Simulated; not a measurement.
# GaSb, a composed functional: a self-consistent calculation at fixed positions

Program: an electronic-structure code (development build), plane waves with its own PAW datasets. The cell is a known structure type with other elements put in, at an estimated volume. It was generated, and needn't be a real material.

## Input

Lengths are in Å, energies in eV and positions fractional. Keys for the starting density, mixing and convergence are left out.

```yaml
crystal:
  lattice:
    - [0.0, 3.032713, 3.032713]
    - [3.032713, 0.0, 3.032713]
    - [3.032713, 3.032713, 0.0]
  atoms:
    - { symbol: Ga, position: [0.0, 0.0, 0.0] }
    - { symbol: Sb, position: [0.25, 0.25, 0.25] }
kpoints:
  mp_grid: { grid: [5, 5, 5], shift: [0.0, 0.0, 0.0] }
magnetization:
  spin_polarized: false
scf:
  occupations: { method: cold, width: 0.0906 }
  lower_state_search: "off"
hamiltonian:
  pseudopotentials: { kind: paw }
  xc: { exchange: r2scan, correlation: pbe }
basis:
  ecutwfc: 500
```

## Result

- Free energy: -10288.8623 eV per cell, -5144.4311 eV per atom (its zero depends on the PAW datasets)
- Energy extrapolated to zero smearing: -10288.8623 eV per cell
- Valence electrons: 28
- k-points at the start of the run: 10
- Spin: not polarised

Electrons near each atom are the smooth valence density's integral over a sphere (radii in Å: Ga 1.40, Sb 1.40). The spheres may overlap, only waves up to 11 Å⁻¹ are summed, and the values aren't ionic charges.

| Atom | Electrons |
|---|---|
| Ga 1 | 12.10 |
| Sb 2 | 13.29 |

Long-wave Fourier components of the smooth valence density, as its integral over the cell times exp(-iG·r), in electrons:

| h k l | d, Å | Re | Im |
|---|---|---|---|
| 0 0 1 | 3.502 | 9.82 | -10.0 |
| 0 1 0 | 3.502 | 9.82 | -10.0 |
| 1 0 0 | 3.502 | 9.82 | -10.0 |
| 1 1 1 | 3.502 | 9.82 | 10.0 |
| 0 1 1 | 3.033 | 0.15 | 0.00 |
| 1 0 1 | 3.033 | 0.15 | 0.00 |
| 1 1 0 | 3.033 | 0.15 | 0.00 |
| 0 1 -1 | 2.144 | 13.6 | 0.00 |
| 1 0 -1 | 2.144 | 13.6 | 0.00 |
| 1 1 2 | 2.144 | 13.6 | 0.00 |
| 1 2 1 | 2.144 | 13.6 | 0.00 |
| 1 -1 0 | 2.144 | 13.6 | 0.00 |
| 2 1 1 | 2.144 | 13.6 | 0.00 |
| 0 1 2 | 1.829 | 6.38 | 5.16 |

This state isn't known to be the ground state.
